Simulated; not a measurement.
# Nb2O8La2, PBE: a self-consistent calculation at fixed positions

Program: an electronic-structure code (development build), plane waves with its own PAW datasets. The cell is strained, with displaced atoms. It was generated, and needn't be a real material.

## Input

Lengths are in Å, energies in eV and positions fractional. Keys for the starting density, mixing and convergence are left out.

```yaml
crystal:
  lattice:
    - [-0.002981, 5.443948, -0.05239]
    - [5.489889, -0.002981, -0.122407]
    - [2.875674, 2.777074, -5.81912]
  atoms:
    - { symbol: Nb, position: [0.995113, 0.994535, 0.995084] }
    - { symbol: Nb, position: [0.748769, 0.239793, 0.50523] }
    - { symbol: O, position: [0.246098, 0.329523, 0.842343] }
    - { symbol: O, position: [0.067421, 0.178518, 0.331133] }
    - { symbol: O, position: [0.933009, 0.859788, 0.82529] }
    - { symbol: O, position: [0.603178, 0.511196, 0.32335] }
    - { symbol: O, position: [0.50724, 0.930169, 0.657394] }
    - { symbol: O, position: [0.674739, 0.079529, 0.162141] }
    - { symbol: O, position: [0.837885, 0.422948, 0.656559] }
    - { symbol: O, position: [0.176448, 0.75458, 0.152584] }
    - { symbol: La, position: [0.488112, 0.505153, 0.007934] }
    - { symbol: La, position: [0.250438, 0.769269, 0.478626] }
kpoints:
  mp_grid: { grid: [4, 4, 3], shift: [0.5, 0.5, 0.0] }
magnetization:
  spin_polarized: false
scf:
  occupations: { method: fermi_dirac }
  lower_state_search: "off"
hamiltonian:
  pseudopotentials: { kind: paw }
  xc: pbe
basis:
  ecutwfc: 420
```

## Result

- Free energy: -26161.5892 eV per cell, -2180.1324 eV per atom (its zero depends on the PAW datasets)
- Energy extrapolated to zero smearing: -26161.5892 eV per cell
- Valence electrons: 96
- k-points at the start of the run: 24
- Spin: not polarised

Electrons near each atom are the smooth valence density's integral over a sphere (radii in Å: Nb 1.40, O 0.95, La 1.40). The spheres may overlap, only waves up to 11 Å⁻¹ are summed, and the values aren't ionic charges.

| Atom | Electrons |
|---|---|
| Nb 1 | 12.51 |
| Nb 2 | 12.59 |
| O 3 | 5.72 |
| O 4 | 5.81 |
| O 5 | 5.80 |
| O 6 | 5.71 |
| O 7 | 5.83 |
| O 8 | 5.76 |
| O 9 | 5.71 |
| O 10 | 5.76 |
| La 11 | 8.18 |
| La 12 | 8.18 |

Long-wave Fourier components of the smooth valence density, as its integral over the cell times exp(-iG·r), in electrons:

| h k l | d, Å | Re | Im |
|---|---|---|---|
| 0 0 1 | 5.726 | 0.45 | -1.05 |
| 0 1 1 | 5.037 | 5.12 | 6.75 |
| 1 0 1 | 4.954 | 4.34 | -5.46 |
| 1 0 0 | 4.879 | 5.56 | 5.01 |
| 0 1 0 | 4.862 | 6.75 | -4.54 |
| 1 -1 0 | 3.867 | -0.47 | 1.40 |
| 1 1 1 | 3.860 | 0.04 | 1.40 |
| 1 1 2 | 3.271 | 23.6 | 2.19 |
| 1 -1 -1 | 3.232 | 23.2 | 0.11 |
| 0 1 2 | 3.202 | 7.36 | -5.92 |
| 1 -1 1 | 3.178 | 24.4 | 1.54 |
| 1 0 2 | 3.155 | 8.59 | 7.70 |
| 1 1 0 | 3.135 | 23.0 | -0.36 |
| 1 0 -1 | 3.097 | 6.65 | -9.49 |

This state isn't known to be the ground state.
